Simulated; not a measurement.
# SrCrO3, ωPBEh: a self-consistent calculation at fixed positions

Program: an electronic-structure code (development build), plane waves with its own PAW datasets. The cell is a known structure type with other elements put in, at an estimated volume. It was generated, and needn't be a real material.

## Input

Lengths are in Å, energies in eV and positions fractional. Keys for the starting density, mixing and convergence are left out.

```yaml
crystal:
  lattice:
    - [3.845362, 0.0, 0.0]
    - [0.0, 3.845362, 0.0]
    - [0.0, 0.0, 3.845362]
  atoms:
    - { symbol: Sr, position: [0.5, 0.5, 0.5] }
    - { symbol: Cr, position: [0.0, 0.0, 0.0], spin: 3.0 }
    - { symbol: O, position: [0.5, 0.0, 0.0] }
    - { symbol: O, position: [0.0, 0.5, 0.0] }
    - { symbol: O, position: [0.0, 0.0, 0.5] }
kpoints:
  mp_grid: { grid: [5, 5, 5], shift: [0, 0, 0] }
magnetization:
  spin_polarized: true
scf:
  occupations: { method: fermi_dirac }
hamiltonian:
  pseudopotentials: { kind: paw }
  xc: wpbeh
basis:
  ecutwfc: 420
```

## Result

- Free energy: -8630.2992 eV per cell, -1726.0598 eV per atom (its zero depends on the PAW datasets)
- Energy extrapolated to zero smearing: -8630.2969 eV per cell
- Valence electrons: 42
- k-points at the start of the run: 10
- Spin: collinear
- Total spin moment of the cell: about 2.0 μB

Electrons near each atom are the smooth valence density's integral over a sphere (radii in Å: Sr 1.40, Cr 1.40, O 0.95). The spheres may overlap, only waves up to 11 Å⁻¹ are summed, and the values aren't ionic charges. The spin moments are the program's own, from other spheres that don't overlap.

| Atom | Electrons | Spin moment, μB |
|---|---|---|
| Sr 1 | 8.06 | 0.00 |
| Cr 2 | 14.46 | 1.69 |
| O 3 | 5.76 | 0.01 |
| O 4 | 5.76 | 0.01 |
| O 5 | 5.76 | 0.01 |

Long-wave Fourier components of the smooth valence density, as its integral over the cell times exp(-iG·r), in electrons:

| h k l | d, Å | Re | Im |
|---|---|---|---|
| 0 0 1 | 3.845 | 9.60 | 0.00 |
| 0 1 0 | 3.845 | 9.60 | 0.00 |
| 1 0 0 | 3.845 | 9.60 | 0.00 |
| 0 1 1 | 2.719 | 8.40 | 0.00 |
| 0 1 -1 | 2.719 | 8.32 | 0.00 |
| 1 0 1 | 2.719 | 8.32 | 0.00 |
| 1 0 -1 | 2.719 | 8.40 | 0.00 |
| 1 1 0 | 2.719 | 8.32 | 0.00 |
| 1 -1 0 | 2.719 | 8.40 | 0.00 |
| 1 1 1 | 2.220 | -6.13 | 0.00 |
| 1 1 -1 | 2.220 | -6.13 | 0.00 |
| 1 -1 1 | 2.220 | -6.13 | 0.00 |
| 1 -1 -1 | 2.220 | -6.11 | 0.00 |
| 0 0 2 | 1.923 | 16.9 | 0.00 |

This state isn't known to be the ground state. A hybrid can settle in a wrong state on a partly filled d or f shell, so these values are doubtful.
